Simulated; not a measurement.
# Cu2S2Fe2O2, PBE: a self-consistent calculation at fixed positions

Program: an electronic-structure code (development build), plane waves with its own PAW datasets. The cell matches entry 7129253 of the Crystallography Open Database, at 1.005 times its volume per atom.

## Input

Lengths are in Å, energies in eV and positions fractional. Keys for the starting density, mixing and convergence are left out.

```yaml
crystal:
  lattice:
    - [3.827785, 0.0, 0.0]
    - [0.0, 3.827785, 0.0]
    - [0.0, 0.0, 8.658311]
  atoms:
    - { symbol: Cu, position: [0.75, 0.25, 0.5] }
    - { symbol: Cu, position: [0.25, 0.75, 0.5] }
    - { symbol: S, position: [0.25, 0.25, 0.3442] }
    - { symbol: S, position: [0.75, 0.75, 0.6558] }
    - { symbol: Fe, position: [0.25, 0.75, 0.0] }
    - { symbol: Fe, position: [0.75, 0.25, 0.0] }
    - { symbol: O, position: [0.25, 0.25, 0.9256] }
    - { symbol: O, position: [0.75, 0.75, 0.0744] }
kpoints:
  mp_grid: { grid: [5, 5, 2], shift: [0.5, 0.5, 0.0] }
magnetization:
  spin_polarized: true
  magnetic_field: -7.89
scf:
  occupations: { method: fermi_dirac }
hamiltonian:
  pseudopotentials: { kind: paw }
  xc: pbe
basis:
  ecutwfc: 420
```

## Result

- Free energy: -25148.6776 eV per cell, -3143.5847 eV per atom (its zero depends on the PAW datasets)
- Energy extrapolated to zero smearing: -25148.5782 eV per cell
- Valence electrons: 94
- k-points at the start of the run: 12
- Spin: collinear
- Total spin moment of the cell: about -8.5 μB

Electrons near each atom are the smooth valence density's integral over a sphere (radii in Å: Cu 1.40, S 1.32, Fe 1.40, O 0.95). The spheres may overlap, only waves up to 11 Å⁻¹ are summed, and the values aren't ionic charges. The spin moments are the program's own, from other spheres that don't overlap.

| Atom | Electrons | Spin moment, μB |
|---|---|---|
| Cu 1 | 18.75 | -0.04 |
| Cu 2 | 18.75 | -0.04 |
| S 3 | 5.32 | -0.06 |
| S 4 | 5.32 | -0.06 |
| Fe 5 | 15.60 | -3.39 |
| Fe 6 | 15.60 | -3.39 |
| O 7 | 5.67 | -0.38 |
| O 8 | 5.67 | -0.38 |

Long-wave Fourier components of the smooth valence density, as its integral over the cell times exp(-iG·r), in electrons:

| h k l | d, Å | Re | Im |
|---|---|---|---|
| 0 0 1 | 8.658 | -1.97 | 0.00 |
| 0 0 2 | 4.329 | 62.4 | 0.00 |
| 0 1 1 | 3.501 | -0.98 | 0.00 |
| 0 1 -1 | 3.501 | 0.98 | 0.00 |
| 1 0 1 | 3.501 | -0.98 | 0.00 |
| 1 0 -1 | 3.501 | 0.98 | 0.00 |
| 0 0 3 | 2.886 | -0.15 | 0.00 |
| 0 1 2 | 2.868 | 11.4 | 0.00 |
| 0 1 -2 | 2.868 | -11.4 | 0.00 |
| 1 0 2 | 2.868 | 11.4 | 0.00 |
| 1 0 -2 | 2.868 | -11.4 | 0.00 |
| 1 1 0 | 2.707 | 36.2 | 0.00 |
| 1 -1 0 | 2.707 | -36.2 | 0.00 |
| 1 1 1 | 2.583 | -11.4 | 0.00 |

This state isn't known to be the ground state.
